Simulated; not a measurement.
# YNb6Sn6, PBE: a self-consistent calculation at fixed positions

Program: an electronic-structure code (development build), plane waves with its own PAW datasets. The cell is strained, with displaced atoms. It was generated, and needn't be a real material.

## Input

Lengths are in Å, energies in eV and positions fractional. Keys for the starting density, mixing and convergence are left out.

```yaml
crystal:
  lattice:
    - [2.980468, 5.079491, -0.008064]
    - [-2.968041, 5.072316, 0.030118]
    - [-0.063088, 0.021038, 9.726728]
  atoms:
    - { symbol: "Y", position: [0.006466, 0.979373, 0.50921] }
    - { symbol: Nb, position: [0.499755, 0.483355, 0.244972] }
    - { symbol: Nb, position: [0.477718, 0.004498, 0.250819] }
    - { symbol: Nb, position: [0.005901, 0.480783, 0.24324] }
    - { symbol: Nb, position: [0.029003, 0.500436, 0.736968] }
    - { symbol: Nb, position: [0.524263, 0.996128, 0.752284] }
    - { symbol: Nb, position: [0.50048, 0.508025, 0.746139] }
    - { symbol: Sn, position: [0.988853, 0.010557, 0.167822] }
    - { symbol: Sn, position: [0.996748, 0.992155, 0.838946] }
    - { symbol: Sn, position: [0.678635, 0.659307, 0.995874] }
    - { symbol: Sn, position: [0.346334, 0.321707, 0.991495] }
    - { symbol: Sn, position: [0.67158, 0.653497, 0.523282] }
    - { symbol: Sn, position: [0.336085, 0.336281, 0.503798] }
kpoints:
  mp_grid: { grid: [4, 4, 2], shift: [0.0, 0.0, 0.0] }
magnetization:
  spin_polarized: false
scf:
  occupations: { method: fermi_dirac }
  lower_state_search: "off"
hamiltonian:
  pseudopotentials: { kind: paw }
  xc: pbe
basis:
  ecutwfc: 420
```

## Result

- Free energy: -67310.5512 eV per cell, -5177.7347 eV per atom (its zero depends on the PAW datasets)
- Energy extrapolated to zero smearing: -67310.4535 eV per cell
- Valence electrons: 173
- k-points at the start of the run: 20
- Spin: not polarised

Electrons near each atom are the smooth valence density's integral over a sphere (radii in Å: Y 1.40, Nb 1.40, Sn 1.40). The spheres may overlap, only waves up to 11 Å⁻¹ are summed, and the values aren't ionic charges.

| Atom | Electrons |
|---|---|
| Y 1 | 8.77 |
| Nb 2 | 11.26 |
| Nb 3 | 11.24 |
| Nb 4 | 11.26 |
| Nb 5 | 11.36 |
| Nb 6 | 11.34 |
| Nb 7 | 11.38 |
| Sn 8 | 12.30 |
| Sn 9 | 12.29 |
| Sn 10 | 12.32 |
| Sn 11 | 12.35 |
| Sn 12 | 12.46 |
| Sn 13 | 12.44 |

Long-wave Fourier components of the smooth valence density, as its integral over the cell times exp(-iG·r), in electrons:

| h k l | d, Å | Re | Im |
|---|---|---|---|
| 0 0 1 | 9.726 | 3.26 | 3.56 |
| 1 0 0 | 5.138 | -12.1 | -0.27 |
| 0 1 0 | 5.127 | -12.8 | -1.99 |
| 1 1 0 | 5.076 | -11.2 | 3.42 |
| 0 0 2 | 4.863 | -18.4 | -5.69 |
| 0 1 1 | 4.560 | -0.08 | -2.62 |
| 1 0 -1 | 4.560 | 4.67 | 2.92 |
| 1 0 1 | 4.526 | 0.81 | 0.36 |
| 0 1 -1 | 4.510 | 10.2 | 0.03 |
| 1 1 1 | 4.508 | -0.28 | -1.07 |
| 1 1 -1 | 4.492 | 5.83 | 0.67 |
| 0 1 2 | 3.552 | -4.50 | 5.23 |
| 1 0 -2 | 3.548 | -7.31 | 2.64 |
| 1 1 2 | 3.519 | -7.58 | 0.38 |

This state isn't known to be the ground state.
